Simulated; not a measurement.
# Co6W2, a composed functional: a self-consistent calculation at fixed positions

Program: an electronic-structure code (development build), plane waves with its own PAW datasets. The cell matches entry 1524836 of the Crystallography Open Database, at 1.026 times its volume per atom.

## Input

Lengths are in Å, energies in eV and positions fractional. Keys for the starting density, mixing and convergence are left out.

```yaml
crystal:
  lattice:
    - [2.582038, 4.472222, 0.0]
    - [-2.582038, 4.472222, 0.0]
    - [0.0, 0.0, 4.155468]
  atoms:
    - { symbol: Co, position: [0.833, 0.833, 0.25] }
    - { symbol: Co, position: [0.167, 0.666, 0.75] }
    - { symbol: Co, position: [0.334, 0.833, 0.25] }
    - { symbol: Co, position: [0.167, 0.167, 0.75] }
    - { symbol: Co, position: [0.833, 0.334, 0.25] }
    - { symbol: Co, position: [0.666, 0.167, 0.75] }
    - { symbol: W, position: [0.3333, 0.3334, 0.25] }
    - { symbol: W, position: [0.6666, 0.6667, 0.75] }
kpoints:
  mp_grid: { grid: [2, 2, 3], shift: [0, 0, 0] }
magnetization:
  spin_polarized: false
scf:
  occupations: { method: gaussian, width: 0.2558 }
hamiltonian:
  pseudopotentials: { kind: paw }
  xc: { exchange: pbe, correlation: pbe, exx: { coeff: 0.165 } }
basis:
  ecutwfc: 420
```

## Result

The hybrid ran on the mesh above. Its free energy and density were then corrected to a 4×4×4 mesh, by adding the change that a PBE run showed between the two meshes.

- Free energy: -51513.4986 eV per cell, -6439.1873 eV per atom (its zero depends on the PAW datasets)
- Valence electrons: 130
- k-points at the start of the run: 6
- Spin: not polarised

Electrons near each atom are the smooth valence density's integral over a sphere (radii in Å: Co 1.39, W 1.40). The spheres may overlap, only waves up to 11 Å⁻¹ are summed, and the values aren't ionic charges.

| Atom | Electrons |
|---|---|
| Co 1 | 17.19 |
| Co 2 | 17.19 |
| Co 3 | 17.19 |
| Co 4 | 17.19 |
| Co 5 | 17.19 |
| Co 6 | 17.19 |
| W 7 | 12.61 |
| W 8 | 12.61 |

Long-wave Fourier components of the smooth valence density, as its integral over the cell times exp(-iG·r), in electrons:

| h k l | d, Å | Re | Im |
|---|---|---|---|
| 1 1 0 | 4.472 | 4.31 | 0.00 |
| 0 1 0 | 4.472 | 4.31 | 0.00 |
| 1 0 0 | 4.472 | 4.31 | 0.00 |
| 1 1 1 | 3.044 | -9.42 | 0.00 |
| 1 1 -1 | 3.044 | 9.42 | 0.00 |
| 0 1 1 | 3.044 | 9.42 | 0.00 |
| 0 1 -1 | 3.044 | -9.42 | 0.00 |
| 1 0 1 | 3.044 | 9.42 | 0.00 |
| 1 0 -1 | 3.044 | -9.42 | 0.00 |
| 1 2 0 | 2.582 | -11.3 | 0.00 |
| 2 1 0 | 2.582 | -11.3 | 0.00 |
| 1 -1 0 | 2.582 | -11.3 | 0.01 |
| 2 2 0 | 2.236 | -36.1 | 0.00 |
| 0 2 0 | 2.236 | -36.1 | 0.00 |

This state isn't known to be the ground state.
